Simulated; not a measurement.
# Sm4Pd2P4O2, PBE: a self-consistent calculation at fixed positions

Program: an electronic-structure code (development build), plane waves with its own PAW datasets. The cell is a known structure type with other elements put in, then strained and with its atoms displaced. It was generated, and needn't be a real material.

## Input

Lengths are in Å, energies in eV and positions fractional. Keys for the starting density, mixing and convergence are left out.

```yaml
crystal:
  lattice:
    - [0.000185, 4.121844, 0.00105]
    - [7.328727, -2.060593, 0.005684]
    - [-0.999505, 2.059014, -7.304113]
  atoms:
    - { symbol: Sm, position: [0.140492, 0.956457, 0.701346] }
    - { symbol: Sm, position: [0.827817, 0.049847, 0.320608] }
    - { symbol: Sm, position: [0.11661, 0.623381, 0.27109] }
    - { symbol: Sm, position: [0.790787, 0.383398, 0.741069] }
    - { symbol: Pd, position: [0.339855, 0.699251, 0.895961] }
    - { symbol: Pd, position: [0.548285, 0.30359, 0.144918] }
    - { symbol: P, position: [0.152009, 0.292632, 0.965508] }
    - { symbol: P, position: [0.827163, 0.716582, 0.031639] }
    - { symbol: P, position: [0.566817, 0.67274, 0.519534] }
    - { symbol: P, position: [0.442311, 0.361331, 0.439123] }
    - { symbol: O, position: [0.274289, 0.928014, 0.344502] }
    - { symbol: O, position: [0.762949, 0.077344, 0.644724] }
kpoints:
  mp_grid: { grid: [5, 3, 3], shift: [0.0, 0.0, 0.0] }
magnetization:
  spin_polarized: false
scf:
  occupations: { method: methfessel_paxton, width: 0.019 }
  lower_state_search: "off"
hamiltonian:
  pseudopotentials: { kind: paw }
  xc: pbe
basis:
  ecutwfc: 420
```

## Result

- Free energy: -51076.2641 eV per cell, -4256.3553 eV per atom (its zero depends on the PAW datasets)
- Energy extrapolated to zero smearing: -51076.2646 eV per cell
- Valence electrons: 132
- k-points at the start of the run: 23
- Spin: not polarised

Electrons near each atom are the smooth valence density's integral over a sphere (radii in Å: Sm 1.40, Pd 1.40, P 1.39, O 0.95). The spheres may overlap, only waves up to 11 Å⁻¹ are summed, and the values aren't ionic charges.

| Atom | Electrons |
|---|---|
| Sm 1 | 13.74 |
| Sm 2 | 13.78 |
| Sm 3 | 13.90 |
| Sm 4 | 13.79 |
| Pd 5 | 17.58 |
| Pd 6 | 17.62 |
| P 7 | 4.67 |
| P 8 | 4.96 |
| P 9 | 4.63 |
| P 10 | 4.90 |
| O 11 | 5.67 |
| O 12 | 5.68 |

Long-wave Fourier components of the smooth valence density, as its integral over the cell times exp(-iG·r), in electrons:

| h k l | d, Å | Re | Im |
|---|---|---|---|
| 0 0 1 | 7.304 | 3.94 | -3.46 |
| 0 1 0 | 7.260 | -0.78 | 0.41 |
| 0 1 -1 | 5.541 | -12.0 | 0.56 |
| 0 1 1 | 4.830 | -23.1 | 3.98 |
| 1 0 0 | 3.864 | -0.51 | -2.79 |
| 1 -1 1 | 3.863 | -6.33 | -3.21 |
| 1 -1 0 | 3.792 | -18.1 | -7.46 |
| 1 0 1 | 3.791 | -9.83 | -3.85 |
| 0 0 2 | 3.652 | -28.9 | 4.63 |
| 0 2 0 | 3.630 | -3.35 | 0.12 |
| 0 1 -2 | 3.457 | 17.3 | 6.36 |
| 0 2 -1 | 3.443 | -14.4 | -2.06 |
| 1 0 -1 | 3.133 | -12.3 | -11.1 |
| 1 -1 2 | 3.131 | -8.52 | 2.86 |

This state isn't known to be the ground state.
